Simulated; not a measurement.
# ZrOs3, r2SCAN: a self-consistent calculation at fixed positions

Program: an electronic-structure code (development build), plane waves with its own PAW datasets. The cell is a known structure type with other elements put in, at an estimated volume. It was generated, and needn't be a real material.

## Input

Lengths are in Å, energies in eV and positions fractional. Keys for the starting density, mixing and convergence are left out.

```yaml
crystal:
  lattice:
    - [3.872962, 0.0, 0.0]
    - [0.0, 3.872962, 0.0]
    - [0.0, 0.0, 3.872962]
  atoms:
    - { symbol: Zr, position: [0.0, 0.0, 0.0] }
    - { symbol: Os, position: [0.0, 0.5, 0.5] }
    - { symbol: Os, position: [0.5, 0.0, 0.5] }
    - { symbol: Os, position: [0.5, 0.5, 0.0] }
kpoints:
  mp_grid: { grid: [5, 5, 5], shift: [0.5, 0.5, 0.5] }
magnetization:
  spin_polarized: false
scf:
  occupations: { method: fermi_dirac, width: 0.0215 }
  lower_state_search: "off"
hamiltonian:
  pseudopotentials: { kind: paw }
  xc: r2scan
basis:
  ecutwfc: 500
```

## Result

- Free energy: -38387.7695 eV per cell, -9596.9424 eV per atom (its zero depends on the PAW datasets)
- Energy extrapolated to zero smearing: -38387.7661 eV per cell
- Valence electrons: 60
- k-points at the start of the run: 10
- Spin: not polarised

Electrons near each atom are the smooth valence density's integral over a sphere (radii in Å: Zr 1.40, Os 1.40). The spheres may overlap, only waves up to 11 Å⁻¹ are summed, and the values aren't ionic charges.

| Atom | Electrons |
|---|---|
| Zr 1 | 10.68 |
| Os 2 | 15.23 |
| Os 3 | 15.23 |
| Os 4 | 15.23 |

Long-wave Fourier components of the smooth valence density, as its integral over the cell times exp(-iG·r), in electrons:

| h k l | d, Å | Re | Im |
|---|---|---|---|
| 0 0 1 | 3.873 | -3.55 | 0.00 |
| 0 1 0 | 3.873 | -3.55 | 0.00 |
| 1 0 0 | 3.873 | -3.55 | 0.00 |
| 0 1 1 | 2.739 | -2.94 | 0.00 |
| 0 1 -1 | 2.739 | -2.94 | 0.00 |
| 1 0 1 | 2.739 | -2.94 | 0.00 |
| 1 0 -1 | 2.739 | -2.94 | 0.00 |
| 1 1 0 | 2.739 | -2.94 | 0.00 |
| 1 -1 0 | 2.739 | -2.94 | 0.00 |
| 1 1 1 | 2.236 | 22.4 | 0.00 |
| 1 1 -1 | 2.236 | 22.4 | 0.00 |
| 1 -1 1 | 2.236 | 22.4 | 0.00 |
| 1 -1 -1 | 2.236 | 22.4 | 0.00 |
| 0 0 2 | 1.937 | 17.2 | 0.00 |

This state isn't known to be the ground state.
